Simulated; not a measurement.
# Na6W2O6N2, r2SCAN: a self-consistent calculation at fixed positions

Program: an electronic-structure code (development build), plane waves with its own PAW datasets. The cell is a known structure type with other elements put in, at an estimated volume. It was generated, and needn't be a real material.

## Input

Lengths are in Å, energies in eV and positions fractional. Keys for the starting density, mixing and convergence are left out.

```yaml
crystal:
  lattice:
    - [7.192898, 0.0, 0.0]
    - [0.0, 6.203742, 0.0]
    - [0.0, 0.0, 5.597046]
  atoms:
    - { symbol: Na, position: [0.244, 0.3277, 0.984] }
    - { symbol: Na, position: [0.256, 0.6723, 0.484] }
    - { symbol: Na, position: [0.756, 0.3277, 0.984] }
    - { symbol: Na, position: [0.744, 0.6723, 0.484] }
    - { symbol: W, position: [0.0, 0.8257, 0.0] }
    - { symbol: W, position: [0.5, 0.1743, 0.5] }
    - { symbol: O, position: [0.2056, 0.6902, 0.8975] }
    - { symbol: O, position: [0.2944, 0.3098, 0.3975] }
    - { symbol: O, position: [0.7944, 0.6902, 0.8975] }
    - { symbol: O, position: [0.7056, 0.3098, 0.3975] }
    - { symbol: Na, position: [0.5, 0.8386, 0.981] }
    - { symbol: Na, position: [0.0, 0.1614, 0.481] }
    - { symbol: "N", position: [0.5, 0.173, 0.8194] }
    - { symbol: "N", position: [0.0, 0.827, 0.3194] }
    - { symbol: O, position: [0.0, 0.101, 0.8975] }
    - { symbol: O, position: [0.5, 0.899, 0.3975] }
kpoints:
  mp_grid: { grid: [3, 3, 3], shift: [0.5, 0.5, 0.0] }
magnetization:
  spin_polarized: false
scf:
  occupations: { method: fermi_dirac }
  lower_state_search: "off"
hamiltonian:
  pseudopotentials: { kind: paw }
  xc: r2scan
basis:
  ecutwfc: 500
```

## Result

- Free energy: -33920.1577 eV per cell, -2120.0099 eV per atom (its zero depends on the PAW datasets)
- Energy extrapolated to zero smearing: -33920.1577 eV per cell
- Valence electrons: 128
- k-points at the start of the run: 8
- Spin: not polarised

Electrons near each atom are the smooth valence density's integral over a sphere (radii in Å: Na 1.40, W 1.40, O 0.95, N 1.02). The spheres may overlap, only waves up to 11 Å⁻¹ are summed, and the values aren't ionic charges.

| Atom | Electrons |
|---|---|
| Na 1 | 8.44 |
| Na 2 | 8.44 |
| Na 3 | 8.44 |
| Na 4 | 8.44 |
| W 5 | 14.03 |
| W 6 | 14.03 |
| O 7 | 5.81 |
| O 8 | 5.81 |
| O 9 | 5.81 |
| O 10 | 5.81 |
| Na 11 | 8.41 |
| Na 12 | 8.41 |
| N 13 | 5.02 |
| N 14 | 5.02 |
| O 15 | 5.80 |
| O 16 | 5.80 |

Long-wave Fourier components of the smooth valence density, as its integral over the cell times exp(-iG·r), in electrons:

| h k l | d, Å | Re | Im |
|---|---|---|---|
| 0 1 0 | 6.204 | 9.30 | 0.00 |
| 1 1 0 | 4.698 | 0.00 | 11.3 |
| 1 -1 0 | 4.698 | 0.00 | -11.3 |
| 1 0 1 | 4.417 | 15.3 | 0.23 |
| 1 0 -1 | 4.417 | 15.3 | -0.23 |
| 0 1 1 | 4.156 | 0.12 | 10.6 |
| 0 1 -1 | 4.156 | -0.12 | 10.6 |
| 1 1 1 | 3.598 | 3.04 | -0.75 |
| 1 1 -1 | 3.598 | 3.04 | 0.75 |
| 1 -1 1 | 3.598 | 3.04 | -0.75 |
| 1 -1 -1 | 3.598 | 3.04 | 0.75 |
| 2 0 0 | 3.596 | 3.74 | 0.00 |
| 2 1 0 | 3.111 | 43.6 | 0.00 |
| 2 -1 0 | 3.111 | 43.6 | 0.00 |

This state isn't known to be the ground state.
